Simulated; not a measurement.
# Ag2In, a composed functional: a self-consistent calculation at fixed positions

Program: an electronic-structure code (development build), plane waves with its own PAW datasets. The cell is a crystal's, with a point defect. It was generated, and needn't be a real material.

## Input

Lengths are in Å, energies in eV and positions fractional. Keys for the starting density, mixing and convergence are left out.

```yaml
crystal:
  lattice:
    - [0.028795, 3.425924, 3.494957]
    - [3.471175, 0.026201, 3.497551]
    - [3.467852, 3.425195, 0.029524]
  atoms:
    - { symbol: Ag, position: [0.251591, 0.278541, 0.224031] }
    - { symbol: Ag, position: [0.718496, 0.752218, 0.762789] }
    - { symbol: In, position: [0.002757, 0.963374, 0.99916] }
kpoints:
  mp_grid: { grid: [5, 5, 5], shift: [0.5, 0.0, 0.0] }
magnetization:
  spin_polarized: false
scf:
  occupations: { method: fermi_dirac }
  lower_state_search: "off"
hamiltonian:
  pseudopotentials: { kind: paw }
  xc: { exchange: r2scan, correlation: pbesol }
basis:
  ecutwfc: 500
```

## Result

- Free energy: -20844.7084 eV per cell, -6948.2361 eV per atom (its zero depends on the PAW datasets)
- Energy extrapolated to zero smearing: -20844.6837 eV per cell
- Valence electrons: 51
- k-points at the start of the run: 63
- Spin: not polarised

Electrons near each atom are the smooth valence density's integral over a sphere (radii in Å: Ag 1.40, In 1.40). The spheres may overlap, only waves up to 11 Å⁻¹ are summed, and the values aren't ionic charges.

| Atom | Electrons |
|---|---|
| Ag 1 | 17.94 |
| Ag 2 | 17.93 |
| In 3 | 11.37 |

Long-wave Fourier components of the smooth valence density, as the integral over the cell of the density times exp(-iG·r), in electrons:

| h k l | d, Å | Re | Im |
|---|---|---|---|
| 1 1 1 | 4.015 | 11.0 | 2.08 |
| 0 1 0 | 3.975 | 6.48 | 2.35 |
| 1 0 0 | 3.971 | 6.08 | -0.45 |
| 0 0 1 | 3.970 | 12.8 | 0.20 |
| 1 1 0 | 3.481 | -19.0 | 1.88 |
| 0 1 1 | 3.455 | -19.4 | 3.52 |
| 1 0 1 | 3.412 | -18.9 | -3.83 |
| 1 2 1 | 2.464 | 26.7 | 1.45 |
| 2 1 1 | 2.446 | 26.8 | 4.00 |
| 1 0 -1 | 2.441 | 26.8 | 0.95 |
| 1 1 2 | 2.437 | 27.1 | 3.05 |
| 0 1 -1 | 2.428 | 26.4 | -1.49 |
| 1 -1 0 | 2.419 | 26.5 | 2.51 |
| 2 2 1 | 2.105 | 0.13 | 1.98 |

This state isn't known to be the ground state.
